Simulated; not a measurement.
# O, PBE: a self-consistent calculation at fixed positions

Program: an electronic-structure code (development build), plane waves with its own PAW datasets. The system is an isolated atom, molecule or cluster in a periodic box.

## Input

Lengths are in Å, energies in eV and positions fractional. Keys for the starting density, mixing and convergence are left out.

```yaml
crystal:
  lattice:
    - [9.956874, 0.0, 0.0]
    - [0.0, 10.050405, 0.0]
    - [0.0, 0.0, 10.177475]
  atoms:
    - { symbol: O, position: [0.5, 0.5, 0.5], spin: 2.0 }
kpoints:
  mp_grid: { grid: [1, 1, 1], shift: [0.0, 0.0, 0.0] }
magnetization:
  spin_polarized: true
scf:
  occupations: { method: gaussian, width: 0.0768 }
hamiltonian:
  pseudopotentials: { kind: paw }
  xc: pbe
basis:
  ecutwfc: 420
```

## Result

- Free energy: -561.8433 eV per cell, -561.8433 eV per atom (its zero depends on the PAW datasets)
- Energy extrapolated to zero smearing: -561.8433 eV per cell
- Valence electrons: 6
- k-points at the start of the run: 1
- Spin: collinear
- Total spin moment of the cell: about 2.0 μB

Electrons near each atom are the smooth valence density's integral over a sphere (radii in Å: O 0.95). The spheres may overlap, only waves up to 11 Å⁻¹ are summed, and the values aren't ionic charges. The spin moments are the program's own, from other spheres that don't overlap.

| Atom | Electrons | Spin moment, μB |
|---|---|---|
| O 1 | 5.02 | 2.00 |

Long-wave Fourier components of the smooth valence density, as its integral over the cell times exp(-iG·r), in electrons:

| h k l | d, Å | Re | Im |
|---|---|---|---|
| 0 0 1 | 10.178 | -5.82 | 0.00 |
| 0 1 0 | 10.050 | -5.81 | 0.00 |
| 1 0 0 | 9.957 | -5.75 | 0.00 |
| 0 1 1 | 7.151 | 5.64 | 0.00 |
| 0 1 -1 | 7.151 | 5.64 | 0.00 |
| 1 0 1 | 7.117 | 5.58 | 0.00 |
| 1 0 -1 | 7.117 | 5.58 | 0.00 |
| 1 1 0 | 7.073 | 5.58 | 0.00 |
| 1 -1 0 | 7.073 | 5.58 | 0.00 |
| 1 1 1 | 5.808 | -5.41 | 0.00 |
| 1 1 -1 | 5.808 | -5.41 | 0.00 |
| 1 -1 1 | 5.808 | -5.41 | 0.00 |
| 1 -1 -1 | 5.808 | -5.41 | 0.00 |
| 0 0 2 | 5.089 | 5.31 | 0.00 |

This state isn't known to be the ground state.
